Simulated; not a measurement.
# Lu2P2O8, revPBE: a self-consistent calculation at fixed positions

Program: an electronic-structure code (development build), plane waves with its own PAW datasets. The cell matches entry 9013514 of the Crystallography Open Database, at 1.006 times its volume per atom.

## Input

Lengths are in Å, energies in eV and positions fractional. Keys for the starting density, mixing and convergence are left out.

```yaml
crystal:
  lattice:
    - [-3.41494091, 3.41494091, 2.99856167]
    - [3.41494091, -3.41494091, 2.99856167]
    - [3.41494091, 3.41494091, -2.99856167]
  atoms:
    - { symbol: Lu, position: [0.875, 0.125, 0.75] }
    - { symbol: Lu, position: [0.125, 0.875, 0.25] }
    - { symbol: P, position: [0.625, 0.375, 0.25] }
    - { symbol: P, position: [0.375, 0.625, 0.75] }
    - { symbol: O, position: [0.6462, 0.2185, 0.4277] }
    - { symbol: O, position: [0.2185, 0.2908, 0.5723] }
    - { symbol: O, position: [0.2908, 0.2185, 0.0723] }
    - { symbol: O, position: [0.2185, 0.6462, 0.9277] }
    - { symbol: O, position: [0.3538, 0.7815, 0.5723] }
    - { symbol: O, position: [0.7815, 0.3538, 0.0723] }
    - { symbol: O, position: [0.7092, 0.7815, 0.9277] }
    - { symbol: O, position: [0.7815, 0.7092, 0.4277] }
kpoints:
  mp_grid: { grid: [4, 4, 4], shift: [0.0, 0.0, 0.0] }
magnetization:
  spin_polarized: false
scf:
  occupations: { method: cold, width: 0.0574 }
  lower_state_search: "off"
hamiltonian:
  pseudopotentials: { kind: paw }
  xc: revpbe
basis:
  ecutwfc: 420
```

## Result

- Free energy: -35563.3224 eV per cell, -2963.6102 eV per atom (its zero depends on the PAW datasets)
- Energy extrapolated to zero smearing: -35563.3224 eV per cell
- Valence electrons: 108
- k-points at the start of the run: 13
- Spin: not polarised

Electrons near each atom are the smooth valence density's integral over a sphere (radii in Å: Lu 1.40, P 1.39, O 0.95). The spheres may overlap, only waves up to 11 Å⁻¹ are summed, and the values aren't ionic charges.

| Atom | Electrons |
|---|---|
| Lu 1 | 22.91 |
| Lu 2 | 22.91 |
| P 3 | 9.93 |
| P 4 | 9.93 |
| O 5 | 5.95 |
| O 6 | 5.95 |
| O 7 | 5.95 |
| O 8 | 5.95 |
| O 9 | 5.95 |
| O 10 | 5.95 |
| O 11 | 5.95 |
| O 12 | 5.95 |

Long-wave Fourier components of the smooth valence density, as its integral over the cell times exp(-iG·r), in electrons:

| h k l | d, Å | Re | Im |
|---|---|---|---|
| 0 1 0 | 4.506 | 19.9 | 0.00 |
| 0 1 -1 | 4.506 | -19.9 | 0.00 |
| 1 0 0 | 4.506 | 19.9 | 0.00 |
| 1 0 -1 | 4.506 | 19.9 | 0.00 |
| 1 -1 1 | 3.415 | -48.1 | 0.00 |
| 1 -1 -1 | 3.415 | 48.1 | 0.00 |
| 2 -1 0 | 2.722 | -11.9 | 0.00 |
| 0 1 1 | 2.722 | 11.9 | 0.00 |
| 0 1 -2 | 2.722 | -11.9 | 0.00 |
| 1 0 1 | 2.722 | -11.9 | 0.00 |
| 1 0 -2 | 2.722 | -11.9 | 0.00 |
| 1 -2 0 | 2.722 | -11.9 | 0.00 |
| 1 -2 1 | 2.722 | -11.9 | 0.00 |
| 2 -1 -1 | 2.722 | 11.9 | 0.00 |

This state isn't known to be the ground state.
